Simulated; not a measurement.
# Sr4Pt4Al2, PBE: a self-consistent calculation at fixed positions

Program: an electronic-structure code (development build), plane waves with its own PAW datasets. The cell is a known structure type with other elements put in, then strained and with its atoms displaced. It was generated, and needn't be a real material.

## Input

Lengths are in Å, energies in eV and positions fractional. Keys for the starting density, mixing and convergence are left out.

```yaml
crystal:
  lattice:
    - [-5.238792, -0.001731, 3.047195]
    - [5.232421, -0.002782, 3.036216]
    - [-0.003972, 7.810779, 3.035888]
  atoms:
    - { symbol: Sr, position: [0.310112, 0.66024, 0.082465] }
    - { symbol: Sr, position: [0.784955, 0.502544, 0.858569] }
    - { symbol: Sr, position: [0.405491, 0.546192, 0.620289] }
    - { symbol: Sr, position: [0.167082, 0.970602, 0.406216] }
    - { symbol: Pt, position: [0.765955, 0.109623, 0.233869] }
    - { symbol: Pt, position: [0.315575, 0.968413, 0.791457] }
    - { symbol: Pt, position: [0.803508, 0.003812, 0.72227] }
    - { symbol: Pt, position: [0.817143, 0.53886, 0.218575] }
    - { symbol: Al, position: [0.041071, 0.055016, 0.928873] }
    - { symbol: Al, position: [0.771397, 0.307483, 0.504757] }
kpoints:
  mp_grid: { grid: [4, 4, 3], shift: [0.5, 0.0, 0.0] }
magnetization:
  spin_polarized: false
scf:
  occupations: { method: fermi_dirac }
  lower_state_search: "off"
hamiltonian:
  pseudopotentials: { kind: paw }
  xc: pbe
basis:
  ecutwfc: 420
```

## Result

- Free energy: -65349.3485 eV per cell, -6534.9348 eV per atom (its zero depends on the PAW datasets)
- Energy extrapolated to zero smearing: -65349.2658 eV per cell
- Valence electrons: 118
- k-points at the start of the run: 24
- Spin: not polarised

Electrons near each atom are the smooth valence density's integral over a sphere (radii in Å: Sr 1.40, Pt 1.40, Al 1.40). The spheres may overlap, only waves up to 11 Å⁻¹ are summed, and the values aren't ionic charges.

| Atom | Electrons |
|---|---|
| Sr 1 | 8.22 |
| Sr 2 | 8.16 |
| Sr 3 | 8.10 |
| Sr 4 | 8.03 |
| Pt 5 | 16.97 |
| Pt 6 | 17.18 |
| Pt 7 | 17.11 |
| Pt 8 | 17.12 |
| Al 9 | 2.57 |
| Al 10 | 2.26 |

Long-wave Fourier components of the smooth valence density, as its integral over the cell times exp(-iG·r), in electrons:

| h k l | d, Å | Re | Im |
|---|---|---|---|
| 0 0 1 | 7.813 | 5.67 | 4.27 |
| 1 -1 0 | 5.236 | -13.9 | -3.05 |
| 1 0 0 | 4.991 | 5.07 | 20.3 |
| 1 0 1 | 4.987 | 18.5 | -8.43 |
| 0 1 0 | 4.983 | 16.8 | 4.19 |
| 0 1 1 | 4.979 | -13.0 | 24.4 |
| 1 -1 1 | 4.350 | -13.9 | 5.44 |
| 1 -1 -1 | 4.349 | -7.32 | -14.2 |
| 0 0 2 | 3.906 | -43.0 | -4.57 |
| 1 0 -1 | 3.705 | -16.4 | 12.1 |
| 0 1 -1 | 3.702 | -1.00 | -14.4 |
| 1 0 2 | 3.701 | 3.18 | -24.8 |
| 0 1 2 | 3.697 | -16.4 | 18.2 |
| 1 -1 2 | 3.131 | 31.5 | -1.59 |

This state isn't known to be the ground state.
